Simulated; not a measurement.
# Cu2Bi2S4, PBE: a self-consistent calculation at fixed positions

Program: an electronic-structure code (development build), plane waves with its own PAW datasets. The cell is a known structure type with other elements put in, then strained and with its atoms displaced. It was generated, and needn't be a real material.

## Input

Lengths are in Å, energies in eV and positions fractional. Keys for the starting density, mixing and convergence are left out.

```yaml
crystal:
  lattice:
    - [0.02979, 5.793153, 0.014596]
    - [5.726143, 0.02979, 0.018262]
    - [2.860084, 2.897179, -5.37]
  atoms:
    - { symbol: Cu, position: [0.016446, 0.032407, 0.002728] }
    - { symbol: Cu, position: [0.687306, 0.196205, 0.583313] }
    - { symbol: Bi, position: [0.524125, 0.504225, 0.989224] }
    - { symbol: Bi, position: [0.257998, 0.791821, 0.493847] }
    - { symbol: S, position: [0.319772, 0.407018, 0.735238] }
    - { symbol: S, position: [0.558579, 0.103778, 0.250154] }
    - { symbol: S, position: [0.865148, 0.829256, 0.740716] }
    - { symbol: S, position: [0.15359, 0.608613, 0.278326] }
kpoints:
  mp_grid: { grid: [4, 4, 4], shift: [0.5, 0.0, 0.5] }
magnetization:
  spin_polarized: false
scf:
  occupations: { method: fermi_dirac }
  lower_state_search: "off"
hamiltonian:
  pseudopotentials: { kind: paw }
  xc: pbe
basis:
  ecutwfc: 420
```

## Result

- Free energy: -41641.7122 eV per cell, -5205.2140 eV per atom (its zero depends on the PAW datasets)
- Energy extrapolated to zero smearing: -41641.6760 eV per cell
- Valence electrons: 92
- k-points at the start of the run: 32
- Spin: not polarised

Electrons near each atom are the smooth valence density's integral over a sphere (radii in Å: Cu 1.40, Bi 1.40, S 1.32). The spheres may overlap, only waves up to 11 Å⁻¹ are summed, and the values aren't ionic charges.

| Atom | Electrons |
|---|---|
| Cu 1 | 18.27 |
| Cu 2 | 18.19 |
| Bi 3 | 13.28 |
| Bi 4 | 13.74 |
| S 5 | 5.62 |
| S 6 | 6.07 |
| S 7 | 5.86 |
| S 8 | 5.46 |

Long-wave Fourier components of the smooth valence density, as the integral over the cell of the density times exp(-iG·r), in electrons:

| h k l | d, Å | Re | Im |
|---|---|---|---|
| 0 0 1 | 5.386 | 0.78 | 8.79 |
| 1 0 0 | 5.113 | -2.13 | 1.37 |
| 1 0 1 | 5.091 | 1.56 | -2.97 |
| 0 1 0 | 5.070 | 12.3 | -6.61 |
| 0 1 1 | 5.043 | 5.27 | -0.84 |
| 1 1 1 | 4.093 | -0.35 | -8.34 |
| 1 -1 0 | 4.051 | -0.30 | -1.52 |
| 1 1 0 | 3.272 | 39.3 | 12.9 |
| 1 1 2 | 3.246 | 47.9 | -22.9 |
| 1 -1 1 | 3.239 | 44.2 | 7.07 |
| 1 -1 -1 | 3.236 | 45.2 | -1.61 |
| 1 0 -1 | 3.059 | 19.8 | -1.72 |
| 0 1 -1 | 3.051 | -5.65 | 0.74 |
| 1 0 2 | 3.045 | 16.6 | 3.74 |

This state isn't known to be the ground state.
